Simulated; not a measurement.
# Ce2Fe2Cd2O2, PBE +U: a self-consistent calculation at fixed positions

Program: an electronic-structure code (development build), plane waves with its own PAW datasets. The cell is a known structure type with other elements put in, then strained and with its atoms displaced. It was generated, and needn't be a real material.

## Input

Lengths are in Å, energies in eV and positions fractional. Keys for the starting density, mixing and convergence are left out.

```yaml
crystal:
  lattice:
    - [4.047719, 0.011532, -0.00692]
    - [0.011532, 4.119012, 0.010363]
    - [-0.015145, 0.02268, 8.8964]
  atoms:
    - { symbol: Ce, position: [0.245898, 0.231018, 0.131966] }
    - { symbol: Ce, position: [0.746908, 0.749778, 0.888068] }
    - { symbol: Fe, position: [0.25966, 0.234498, 0.698452] }
    - { symbol: Fe, position: [0.739527, 0.758446, 0.309485] }
    - { symbol: Cd, position: [0.782576, 0.242641, 0.500946] }
    - { symbol: Cd, position: [0.263455, 0.742408, 0.512697] }
    - { symbol: O, position: [0.798049, 0.240821, 0.001146] }
    - { symbol: O, position: [0.263499, 0.745546, 0.999653] }
kpoints:
  mp_grid: { grid: [5, 5, 2], shift: [0.5, 0.0, 0.0] }
magnetization:
  spin_polarized: true
scf:
  occupations: { method: methfessel_paxton, width: 0.0221 }
hamiltonian:
  pseudopotentials: { kind: paw }
  xc: pbe
  hubbard:
    projectors: atomic
    sites:
      - { species: Ce, l: f, u_eff: 6.67 }
      - { species: Fe, l: d, u_eff: 5.01 }
basis:
  ecutwfc: 420
```

## Result

- Free energy: -39753.0339 eV per cell, -4969.1292 eV per atom (its zero depends on the PAW datasets)
- Energy extrapolated to zero smearing: -39753.0339 eV per cell
- Valence electrons: 108
- k-points at the start of the run: 26
- Spin: collinear
- Total spin moment of the cell: about 6.1 μB

Electrons near each atom are the smooth valence density's integral over a sphere (radii in Å: Ce 1.40, Fe 1.40, Cd 1.40, O 0.95). The spheres may overlap, only waves up to 11 Å⁻¹ are summed, and the values aren't ionic charges. The spin moments are the program's own, from other spheres that don't overlap.

| Atom | Electrons | Spin moment, μB |
|---|---|---|
| Ce 1 | 9.46 | -0.89 |
| Ce 2 | 9.51 | 0.90 |
| Fe 3 | 15.34 | 2.81 |
| Fe 4 | 15.34 | 2.82 |
| Cd 5 | 18.95 | -0.01 |
| Cd 6 | 18.95 | -0.01 |
| O 7 | 5.77 | 0.02 |
| O 8 | 5.76 | 0.02 |

Long-wave Fourier components of the smooth valence density, as its integral over the cell times exp(-iG·r), in electrons:

| h k l | d, Å | Re | Im |
|---|---|---|---|
| 0 0 1 | 8.896 | -21.5 | 0.90 |
| 0 0 2 | 4.448 | 23.1 | -1.89 |
| 0 1 0 | 4.119 | 2.95 | 0.13 |
| 1 0 0 | 4.048 | 1.38 | -0.47 |
| 0 1 1 | 3.745 | 14.0 | -0.02 |
| 0 1 -1 | 3.731 | -14.0 | 0.12 |
| 1 0 -1 | 3.689 | -16.5 | 0.20 |
| 1 0 1 | 3.679 | 16.2 | -0.26 |
| 0 1 2 | 3.030 | -23.4 | 0.98 |
| 0 1 -2 | 3.015 | 20.8 | 2.42 |
| 1 0 -2 | 2.999 | 29.4 | 1.80 |
| 1 0 2 | 2.989 | -22.0 | 1.44 |
| 0 0 3 | 2.965 | -3.38 | 2.99 |
| 1 1 0 | 2.895 | 3.84 | -5.13 |

This state isn't known to be the ground state. An open f shell has many self-consistent states, and a run often ends in a higher one.
